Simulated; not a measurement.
# Li3Be2Si2O8, r2SCAN: a self-consistent calculation at fixed positions

Program: an electronic-structure code (development build), plane waves with its own PAW datasets. The cell is a crystal's, with a point defect. It was generated, and needn't be a real material.

## Input

Lengths are in Å, energies in eV and positions fractional. Keys for the starting density, mixing and convergence are left out.

```yaml
crystal:
  lattice:
    - [4.742532, 0.011707, -0.055956]
    - [0.012383, 5.050273, -0.108807]
    - [-0.109073, -0.134831, 6.240316]
  atoms:
    - { symbol: Li, position: [0.00489, 0.14095, 0.562072] }
    - { symbol: Li, position: [0.503027, 0.322661, 0.734039] }
    - { symbol: Li, position: [0.973697, 0.656052, 0.243666] }
    - { symbol: Be, position: [0.512888, 0.332443, 0.240028] }
    - { symbol: Be, position: [0.018825, 0.665832, 0.757276] }
    - { symbol: Si, position: [0.986612, 0.168676, 0.988457] }
    - { symbol: Si, position: [0.53595, 0.81231, 0.524199] }
    - { symbol: O, position: [0.326306, 0.181878, 0.06728] }
    - { symbol: O, position: [0.849985, 0.821222, 0.551923] }
    - { symbol: O, position: [0.419201, 0.16023, 0.46198] }
    - { symbol: O, position: [0.900296, 0.841854, 0.950056] }
    - { symbol: O, position: [0.426251, 0.657827, 0.23539] }
    - { symbol: O, position: [0.9287, 0.342343, 0.731136] }
    - { symbol: O, position: [0.852938, 0.358633, 0.210508] }
    - { symbol: O, position: [0.340846, 0.655967, 0.714555] }
kpoints:
  mp_grid: { grid: [4, 4, 3], shift: [0.0, 0.5, 0.0] }
magnetization:
  spin_polarized: true
scf:
  occupations: { method: fermi_dirac }
hamiltonian:
  pseudopotentials: { kind: paw }
  xc: r2scan
total_charge: 1
basis:
  ecutwfc: 500
```

## Result

- Free energy: -6644.7870 eV per cell, -442.9858 eV per atom (its zero depends on the PAW datasets)
- Energy extrapolated to zero smearing: -6644.7306 eV per cell
- Valence electrons: 68
- k-points at the start of the run: 24
- Spin: collinear
- Total spin moment of the cell: about 2.0 μB

Electrons near each atom are the smooth valence density's integral over a sphere (radii in Å: Li 1.40, Be 1.31, Si 1.40, O 0.95). The spheres may overlap, only waves up to 11 Å⁻¹ are summed, and the values aren't ionic charges. The spin moments are the program's own, from other spheres that don't overlap.

| Atom | Electrons | Spin moment, μB |
|---|---|---|
| Li 1 | 5.34 | 0.00 |
| Li 2 | 3.60 | 0.00 |
| Li 3 | 4.07 | 0.00 |
| Be 4 | 4.25 | -0.01 |
| Be 5 | 4.50 | 0.00 |
| Si 6 | 5.34 | -0.01 |
| Si 7 | 5.66 | -0.01 |
| O 8 | 5.77 | 0.29 |
| O 9 | 6.00 | 0.02 |
| O 10 | 5.66 | 0.24 |
| O 11 | 5.77 | 0.16 |
| O 12 | 5.47 | 0.59 |
| O 13 | 5.81 | 0.06 |
| O 14 | 5.80 | 0.13 |
| O 15 | 5.79 | 0.11 |

Long-wave Fourier components of the smooth valence density, as its integral over the cell times exp(-iG·r), in electrons:

| h k l | d, Å | Re | Im |
|---|---|---|---|
| 0 0 1 | 6.234 | -2.63 | 1.58 |
| 0 1 0 | 5.047 | -1.99 | -1.69 |
| 1 0 0 | 4.741 | 3.17 | 0.86 |
| 0 1 -1 | 4.008 | 1.38 | -3.62 |
| 0 1 1 | 3.842 | -3.93 | -0.97 |
| 1 0 -1 | 3.828 | 5.43 | -7.25 |
| 1 0 1 | 3.722 | 4.18 | 4.16 |
| 1 1 0 | 3.462 | -1.38 | 0.53 |
| 1 -1 0 | 3.449 | 3.18 | -0.56 |
| 0 0 2 | 3.117 | -4.10 | -9.77 |
| 1 1 -1 | 3.094 | 5.02 | -4.18 |
| 1 -1 1 | 3.028 | -3.31 | -0.33 |
| 1 -1 -1 | 3.007 | 6.35 | -3.39 |
| 1 1 1 | 2.963 | -2.72 | 2.17 |

This state isn't known to be the ground state.
